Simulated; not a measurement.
# Te6Ti6, a composed functional: a self-consistent calculation at fixed positions

Program: an electronic-structure code (development build), plane waves with its own PAW datasets. The cell is a slab in vacuum. It was generated, and needn't be a real material.

## Input

Lengths are in Å, energies in eV and positions fractional. Keys for the starting density, mixing and convergence are left out.

```yaml
crystal:
  lattice:
    - [3.803149, 0.0, 0.0]
    - [-1.838336, 7.317846, 0.0]
    - [0.0, 0.0, 21.252939]
  atoms:
    - { symbol: Te, position: [0.889356, 0.120653, 0.084047] }
    - { symbol: Te, position: [0.276033, 0.92472, 0.22192] }
    - { symbol: Te, position: [0.668818, 0.694665, 0.351597] }
    - { symbol: Te, position: [0.643938, 0.598154, 0.112408] }
    - { symbol: Te, position: [0.004083, 0.363752, 0.243011] }
    - { symbol: Te, position: [0.400871, 0.159301, 0.373771] }
    - { symbol: Ti, position: [0.288268, 0.865001, 0.090461] }
    - { symbol: Ti, position: [0.633802, 0.633616, 0.231606] }
    - { symbol: Ti, position: [0.043627, 0.433985, 0.364072] }
    - { symbol: Ti, position: [0.08375, 0.46419, 0.030371] }
    - { symbol: Ti, position: [0.48505, 0.25973, 0.168203] }
    - { symbol: Ti, position: [0.828594, 0.024703, 0.302632] }
kpoints:
  mp_grid: { grid: [5, 3, 1], shift: [0.0, 0.5, 0.0] }
magnetization:
  spin_polarized: false
scf:
  occupations: { method: fermi_dirac, width: 0.0471 }
  lower_state_search: "off"
hamiltonian:
  pseudopotentials: { kind: paw }
  xc: { exchange: { pbe: 0.23, rpw86: 0.77 }, correlation: pbe }
basis:
  ecutwfc: 420
```

## Result

- Free energy: -57213.5402 eV per cell, -4767.7950 eV per atom (its zero depends on the PAW datasets)
- Energy extrapolated to zero smearing: -57213.4721 eV per cell
- Valence electrons: 168
- k-points at the start of the run: 8
- Spin: not polarised

Electrons near each atom are the smooth valence density's integral over a sphere (radii in Å: Te 1.40, Ti 1.40). The spheres may overlap, only waves up to 11 Å⁻¹ are summed, and the values aren't ionic charges.

| Atom | Electrons |
|---|---|
| Te 1 | 14.35 |
| Te 2 | 14.38 |
| Te 3 | 14.35 |
| Te 4 | 14.41 |
| Te 5 | 14.48 |
| Te 6 | 14.33 |
| Ti 7 | 10.92 |
| Ti 8 | 11.12 |
| Ti 9 | 10.92 |
| Ti 10 | 10.68 |
| Ti 11 | 11.15 |
| Ti 12 | 11.19 |

Long-wave Fourier components of the smooth valence density, as its integral over the cell times exp(-iG·r), in electrons:

| h k l | d, Å | Re | Im |
|---|---|---|---|
| 0 0 1 | 21.253 | 25.8 | -124 |
| 0 0 2 | 10.627 | -36.4 | -13.8 |
| 0 1 0 | 7.318 | -5.41 | -7.51 |
| 0 0 3 | 7.084 | 18.3 | -20.8 |
| 0 1 1 | 6.919 | -7.12 | 3.21 |
| 0 1 -1 | 6.919 | 1.05 | 1.51 |
| 0 1 2 | 6.027 | 0.07 | -3.07 |
| 0 1 -2 | 6.027 | -8.38 | -0.25 |
| 0 0 4 | 5.313 | -22.7 | -26.0 |
| 0 1 3 | 5.090 | -7.02 | -1.36 |
| 0 1 -3 | 5.090 | -0.72 | -2.55 |
| 0 1 4 | 4.300 | 2.41 | -3.44 |
| 0 1 -4 | 4.300 | -8.61 | 5.97 |
| 0 0 5 | 4.251 | 0.12 | -0.83 |

This state isn't known to be the ground state.
